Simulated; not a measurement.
# Cu4O2Cl4, PBE +U: a self-consistent calculation at fixed positions

Program: an electronic-structure code (development build), plane waves with its own PAW datasets. The cell matches entry 2002180 of the Crystallography Open Database, at 1.041 times its volume per atom.

## Input

Lengths are in Å, energies in eV and positions fractional. Keys for the starting density, mixing and convergence are left out.

```yaml
crystal:
  lattice:
    - [0.0, 4.86561537, 3.78082078]
    - [4.91425633, 0.0, 3.78082078]
    - [4.91425633, 4.86561537, 0.0]
  atoms:
    - { symbol: Cu, position: [0.0, 0.0, 0.0] }
    - { symbol: Cu, position: [0.0, 0.0, 0.5] }
    - { symbol: Cu, position: [0.5, 0.0, 0.0] }
    - { symbol: Cu, position: [0.0, 0.5, 0.0] }
    - { symbol: O, position: [0.125, 0.125, 0.125] }
    - { symbol: O, position: [0.875, 0.875, 0.875] }
    - { symbol: Cl, position: [0.426, 0.824, 0.824] }
    - { symbol: Cl, position: [0.824, 0.426, 0.426] }
    - { symbol: Cl, position: [0.574, 0.176, 0.176] }
    - { symbol: Cl, position: [0.176, 0.574, 0.574] }
kpoints:
  mp_grid: { grid: [4, 4, 4], shift: [0.5, 0.5, 0.0] }
magnetization:
  spin_polarized: true
scf:
  occupations: { method: fermi_dirac }
hamiltonian:
  pseudopotentials: { kind: paw }
  xc: pbe
  hubbard:
    projectors: all-electron-ortho-atomic
    sites:
      - { species: Cu, l: d, u_eff: 5.81 }
      - { species: O, l: p, u_eff: 5.6 }
basis:
  ecutwfc: 420
```

## Result

- Free energy: -31946.1867 eV per cell, -3194.6187 eV per atom (its zero depends on the PAW datasets)
- Energy extrapolated to zero smearing: -31946.1863 eV per cell
- Valence electrons: 116
- k-points at the start of the run: 32 (the crystal's symmetry wasn't imposed)
- Spin: collinear
- Total spin moment of the cell: about 0.0 μB

Electrons near each atom are the smooth valence density's integral over a sphere (radii in Å: Cu 1.40, O 0.95, Cl 1.28). The spheres may overlap, only waves up to 11 Å⁻¹ are summed, and the values aren't ionic charges. The spin moments are the program's own, from other spheres that don't overlap.

| Atom | Electrons | Spin moment, μB |
|---|---|---|
| Cu 1 | 18.60 | 0.62 |
| Cu 2 | 18.60 | -0.62 |
| Cu 3 | 18.60 | 0.62 |
| Cu 4 | 18.60 | -0.62 |
| O 5 | 5.75 | 0.00 |
| O 6 | 5.75 | 0.00 |
| Cl 7 | 6.22 | 0.15 |
| Cl 8 | 6.22 | -0.15 |
| Cl 9 | 6.22 | 0.15 |
| Cl 10 | 6.22 | -0.15 |

Long-wave Fourier components of the smooth valence density, as the integral over the cell of the density times exp(-iG·r), in electrons:

| h k l | d, Å | Re | Im |
|---|---|---|---|
| 0 0 1 | 5.103 | 36.8 | 0.00 |
| 0 1 0 | 5.103 | 36.8 | 0.00 |
| 1 0 0 | 5.103 | 36.8 | 0.00 |
| 1 1 1 | 5.103 | -36.8 | 0.00 |
| 1 1 2 | 3.458 | 3.64 | 0.00 |
| 1 -1 0 | 3.458 | -3.64 | 0.00 |
| 1 2 1 | 2.997 | 2.20 | 0.00 |
| 1 0 -1 | 2.997 | -2.20 | 0.00 |
| 0 1 -1 | 2.986 | 22.9 | 0.00 |
| 2 1 1 | 2.986 | -22.9 | 0.00 |
| 0 1 2 | 2.872 | 14.5 | 0.00 |
| 0 2 1 | 2.872 | 14.5 | 0.00 |
| 1 2 2 | 2.872 | 14.5 | 0.00 |
| 1 -1 -1 | 2.872 | -14.5 | 0.00 |

This state isn't known to be the ground state.
